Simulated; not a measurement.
# Ga4Eu2, a composed functional: a self-consistent calculation at fixed positions

Program: an electronic-structure code (development build), plane waves with its own PAW datasets. The cell matches entry 1524859 of the Crystallography Open Database, at 0.965 times its volume per atom.

## Input

Lengths are in Å, energies in eV and positions fractional. Keys for the starting density, mixing and convergence are left out.

```yaml
crystal:
  lattice:
    - [-2.29103082, 3.76189533, 3.76485979]
    - [2.29103082, -3.76189533, 3.76485979]
    - [2.29103082, 3.76189533, -3.76485979]
  atoms:
    - { symbol: Ga, position: [0.212, 0.157, 0.055], spin: 0.0 }
    - { symbol: Ga, position: [0.602, 0.157, 0.445], spin: 0.0 }
    - { symbol: Ga, position: [0.788, 0.843, 0.945], spin: 0.0 }
    - { symbol: Ga, position: [0.398, 0.843, 0.555], spin: 0.0 }
    - { symbol: Eu, position: [0.798, 0.548, 0.25], spin: 7.0 }
    - { symbol: Eu, position: [0.202, 0.452, 0.75], spin: 7.0 }
kpoints:
  mp_grid: { grid: [2, 3, 3], shift: [0, 0, 0] }
magnetization:
  spin_polarized: true
scf:
  occupations: { method: fermi_dirac }
hamiltonian:
  pseudopotentials: { kind: paw }
  xc:
    exchange: pbe
    correlation: pbe
    exx: { coeff: 0.115, omega: 0.283 }
basis:
  ecutwfc: 420
```

## Result

The hybrid ran on the mesh above. Its free energy and density were then corrected to a 4×5×5 mesh, by adding the change that a PBE run showed between the two meshes.

- Free energy: -32671.0270 eV per cell, -5445.1712 eV per atom (its zero depends on the PAW datasets)
- Valence electrons: 86
- k-points at the start of the run: 10
- Spin: collinear
- Total spin moment of the cell: about 14.2 μB

Electrons near each atom are the smooth valence density's integral over a sphere (radii in Å: Ga 1.40, Eu 1.40). The spheres may overlap, only waves up to 11 Å⁻¹ are summed, and the values aren't ionic charges. The spin moments are the program's own, from other spheres that don't overlap.

| Atom | Electrons | Spin moment, μB |
|---|---|---|
| Ga 1 | 12.08 | -0.02 |
| Ga 2 | 12.08 | -0.02 |
| Ga 3 | 12.08 | -0.02 |
| Ga 4 | 12.08 | -0.02 |
| Eu 5 | 14.92 | 6.82 |
| Eu 6 | 14.92 | 6.82 |

Long-wave Fourier components of the smooth valence density, as its integral over the cell times exp(-iG·r), in electrons:

| h k l | d, Å | Re | Im |
|---|---|---|---|
| 0 1 -1 | 5.322 | 4.72 | 0.00 |
| 1 0 0 | 5.322 | -4.72 | 0.00 |
| 0 1 0 | 3.914 | 0.22 | 0.00 |
| 1 0 -1 | 3.914 | 0.22 | 0.00 |
| 1 1 -1 | 3.765 | 3.19 | 0.00 |
| 1 -1 1 | 3.762 | 8.22 | 0.00 |
| 0 2 -1 | 2.713 | 20.8 | 0.00 |
| 1 1 0 | 2.713 | -20.8 | 0.00 |
| 1 1 -2 | 2.713 | 20.8 | 0.00 |
| 2 0 -1 | 2.713 | -20.8 | 0.00 |
| 0 1 -2 | 2.712 | 31.4 | 0.00 |
| 1 0 1 | 2.712 | 31.4 | 0.00 |
| 1 -2 1 | 2.712 | 31.4 | 0.00 |
| 2 -1 0 | 2.712 | 31.4 | 0.00 |

This state isn't known to be the ground state.
